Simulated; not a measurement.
# K2In2Te4, PBE: a self-consistent calculation at fixed positions

Program: an electronic-structure code (development build), plane waves with its own PAW datasets. The cell is disordered. It was generated, and needn't be a real material.

## Input

Lengths are in Å, energies in eV and positions fractional. Keys for the starting density, mixing and convergence are left out.

```yaml
crystal:
  lattice:
    - [5.883639, 0.127606, -0.038407]
    - [-0.474718, 7.1707, -0.619624]
    - [0.657921, -0.164475, 7.167655]
  atoms:
    - { symbol: K, position: [0.651052, 0.289344, 0.094258] }
    - { symbol: K, position: [0.202969, 0.683133, 0.302723] }
    - { symbol: In, position: [0.910279, 0.908403, 0.797587] }
    - { symbol: In, position: [0.156137, 0.205485, 0.403402] }
    - { symbol: Te, position: [0.712116, 0.48957, 0.564576] }
    - { symbol: Te, position: [0.181334, 0.355928, 0.830317] }
    - { symbol: Te, position: [0.398422, 0.760272, 0.833864] }
    - { symbol: Te, position: [0.705211, 0.952746, 0.413755] }
kpoints:
  mp_grid: { grid: [3, 3, 3], shift: [0.5, 0.5, 0.0] }
magnetization:
  spin_polarized: false
scf:
  occupations: { method: fermi_dirac }
  lower_state_search: "off"
hamiltonian:
  pseudopotentials: { kind: paw }
  xc: pbe
basis:
  ecutwfc: 420
```

## Result

- Free energy: -42193.3968 eV per cell, -5274.1746 eV per atom (its zero depends on the PAW datasets)
- Energy extrapolated to zero smearing: -42193.3114 eV per cell
- Valence electrons: 108
- k-points at the start of the run: 14
- Spin: not polarised

Electrons near each atom are the smooth valence density's integral over a sphere (radii in Å: K 1.40, In 1.40, Te 1.40). The spheres may overlap, only waves up to 11 Å⁻¹ are summed, and the values aren't ionic charges.

| Atom | Electrons |
|---|---|
| K 1 | 7.83 |
| K 2 | 7.83 |
| In 3 | 11.28 |
| In 4 | 11.29 |
| Te 5 | 13.95 |
| Te 6 | 14.00 |
| Te 7 | 13.98 |
| Te 8 | 14.02 |

Long-wave Fourier components of the smooth valence density, as the integral over the cell of the density times exp(-iG·r), in electrons:

| h k l | d, Å | Re | Im |
|---|---|---|---|
| 0 1 0 | 7.162 | -0.74 | 0.95 |
| 0 0 1 | 7.130 | -13.5 | 15.9 |
| 1 0 0 | 5.861 | 0.93 | 1.59 |
| 0 1 -1 | 5.359 | 6.42 | 8.95 |
| 0 1 1 | 4.793 | -10.9 | -6.15 |
| 1 0 1 | 4.716 | 2.24 | -14.1 |
| 1 -1 0 | 4.614 | 8.47 | 19.5 |
| 1 1 0 | 4.461 | 0.39 | -0.65 |
| 1 0 -1 | 4.360 | -7.41 | -17.0 |
| 1 -1 1 | 4.136 | -15.6 | 14.4 |
| 1 1 -1 | 3.796 | 0.83 | 7.13 |
| 1 1 1 | 3.768 | 17.1 | 6.41 |
| 1 -1 -1 | 3.656 | -2.54 | -6.71 |
| 0 2 0 | 3.581 | -6.45 | 21.2 |

This state isn't known to be the ground state.
